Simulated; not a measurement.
# BaCeO3, PBE +U: a self-consistent calculation at fixed positions

Program: an electronic-structure code (development build), plane waves with its own PAW datasets. The cell is strained, with displaced atoms. It was generated, and needn't be a real material.

## Input

Lengths are in Å, energies in eV and positions fractional. Keys for the starting density, mixing and convergence are left out.

```yaml
crystal:
  lattice:
    - [4.368186, 0.012416, -0.009097]
    - [0.012416, 4.368058, -0.003169]
    - [-0.009097, -0.003169, 4.354915]
  atoms:
    - { symbol: Ba, position: [0.997748, 0.993827, 0.99389] }
    - { symbol: Ce, position: [0.496029, 0.508061, 0.499803] }
    - { symbol: O, position: [0.497852, 0.493163, 0.994009] }
    - { symbol: O, position: [0.012281, 0.507532, 0.501383] }
    - { symbol: O, position: [0.470849, 0.999182, 0.5055] }
kpoints:
  mp_grid: { grid: [4, 4, 4], shift: [0.5, 0.0, 0.0] }
magnetization:
  spin_polarized: true
scf:
  occupations: { method: cold, width: 0.0637 }
hamiltonian:
  pseudopotentials: { kind: paw }
  xc: pbe
  hubbard: { projectors: atomic, sites: [{ species: Ce, l: f, u_eff: 3.19 }] }
basis:
  ecutwfc: 420
```

## Result

- Free energy: -14233.6052 eV per cell, -2846.7210 eV per atom (its zero depends on the PAW datasets)
- Energy extrapolated to zero smearing: -14233.6052 eV per cell
- Valence electrons: 40
- k-points at the start of the run: 32
- Spin: collinear, with every site's spin moment under 0.01 μB

Electrons near each atom are the smooth valence density's integral over a sphere (radii in Å: Ba 1.40, Ce 1.40, O 0.95). The spheres may overlap, only waves up to 11 Å⁻¹ are summed, and the values aren't ionic charges.

| Atom | Electrons |
|---|---|
| Ba 1 | 7.32 |
| Ce 2 | 9.78 |
| O 3 | 5.70 |
| O 4 | 5.70 |
| O 5 | 5.70 |

Eigenvalues of the Hubbard occupation matrices (spin up; spin down):

- Ce 2 4f: 0.00 0.04 0.04 0.04 0.15 0.15 0.15; 0.00 0.04 0.04 0.04 0.15 0.15 0.15

Long-wave Fourier components of the smooth valence density, as the integral over the cell of the density times exp(-iG·r), in electrons:

| h k l | d, Å | Re | Im |
|---|---|---|---|
| 1 0 0 | 4.368 | -6.93 | -1.59 |
| 0 1 0 | 4.368 | -6.99 | 0.65 |
| 0 0 1 | 4.355 | -7.01 | 0.65 |
| 1 1 0 | 3.098 | 3.87 | 0.03 |
| 1 0 -1 | 3.091 | 3.64 | 1.47 |
| 0 1 -1 | 3.086 | 3.72 | -0.65 |
| 0 1 1 | 3.082 | 3.70 | -0.46 |
| 1 -1 0 | 3.080 | 3.76 | -0.56 |
| 1 0 1 | 3.078 | 3.66 | 1.17 |
| 1 1 -1 | 2.529 | 11.0 | 0.63 |
| 1 1 1 | 2.519 | 11.0 | 0.75 |
| 1 -1 -1 | 2.517 | 11.0 | 0.11 |
| 1 -1 1 | 2.512 | 11.0 | 0.24 |
| 2 0 0 | 2.184 | 13.5 | 0.91 |

This state isn't known to be the ground state. An open f shell has many self-consistent states, and a run often ends in a higher one.
